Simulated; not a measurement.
# Eu2Pt2Ge5Sn, r2SCAN: a self-consistent calculation at fixed positions

Program: an electronic-structure code (development build), plane waves with its own PAW datasets. The cell is a crystal's, with a point defect. It was generated, and needn't be a real material.

## Input

Lengths are in Å, energies in eV and positions fractional. Keys for the starting density, mixing and convergence are left out.

```yaml
crystal:
  lattice:
    - [-2.328143, 6.674899, 5.108589]
    - [4.632055, 0.0392, -0.06291]
    - [2.406543, 2.292172, -5.163242]
  atoms:
    - { symbol: Eu, position: [0.005373, 0.978542, 0.026375] }
    - { symbol: Eu, position: [0.494841, 0.94934, 0.485569] }
    - { symbol: Pt, position: [0.345069, 0.73627, 0.98941] }
    - { symbol: Pt, position: [0.791264, 0.584478, 0.532434] }
    - { symbol: Ge, position: [0.189613, 0.331916, 0.36831] }
    - { symbol: Ge, position: [0.698987, 0.431039, 0.904644] }
    - { symbol: Ge, position: [0.353304, 0.259365, 0.845158] }
    - { symbol: Ge, position: [0.868525, 0.238266, 0.332024] }
    - { symbol: Sn, position: [0.14707, 0.810966, 0.612561] }
    - { symbol: Ge, position: [0.620133, 0.752837, 0.102747] }
kpoints:
  mp_grid: { grid: [3, 4, 4], shift: [0.0, 0.5, 0.0] }
magnetization:
  spin_polarized: false
scf:
  occupations: { method: fermi_dirac }
  lower_state_search: standard
hamiltonian:
  pseudopotentials: { kind: paw }
  xc: r2scan
basis:
  ecutwfc: 500
```

## Result

- Free energy: -70175.6076 eV per cell, -7017.5608 eV per atom (its zero depends on the PAW datasets)
- Energy extrapolated to zero smearing: -70175.4590 eV per cell
- Valence electrons: 154
- k-points at the start of the run: 24
- Spin: not polarised

Electrons near each atom are the smooth valence density's integral over a sphere (radii in Å: Eu 1.40, Pt 1.40, Ge 1.40, Sn 1.40). The spheres may overlap, only waves up to 11 Å⁻¹ are summed, and the values aren't ionic charges.

| Atom | Electrons |
|---|---|
| Eu 1 | 14.68 |
| Eu 2 | 14.65 |
| Pt 3 | 17.50 |
| Pt 4 | 17.05 |
| Ge 5 | 13.22 |
| Ge 6 | 13.12 |
| Ge 7 | 13.25 |
| Ge 8 | 12.95 |
| Sn 9 | 12.71 |
| Ge 10 | 13.24 |

Long-wave Fourier components of the smooth valence density, as its integral over the cell times exp(-iG·r), in electrons:

| h k l | d, Å | Re | Im |
|---|---|---|---|
| 1 0 0 | 8.177 | -5.30 | -0.40 |
| 0 0 1 | 5.460 | 3.77 | -1.89 |
| 1 0 -1 | 5.116 | -21.6 | 3.80 |
| 1 -1 -1 | 4.262 | -15.7 | 7.27 |
| 0 1 0 | 4.176 | -1.19 | 9.90 |
| 1 0 1 | 4.124 | -3.08 | -14.3 |
| 2 0 0 | 4.088 | -16.1 | 5.94 |
| 0 1 1 | 4.084 | -3.47 | 2.28 |
| 1 -1 0 | 3.993 | 3.13 | -3.92 |
| 2 0 -1 | 3.707 | 9.36 | 11.2 |
| 2 -1 -1 | 3.534 | 1.12 | 5.85 |
| 1 1 0 | 3.495 | 1.20 | -28.5 |
| 1 1 1 | 3.248 | 20.4 | 5.09 |
| 2 -1 0 | 3.194 | 23.5 | -7.05 |

This state isn't known to be the ground state.
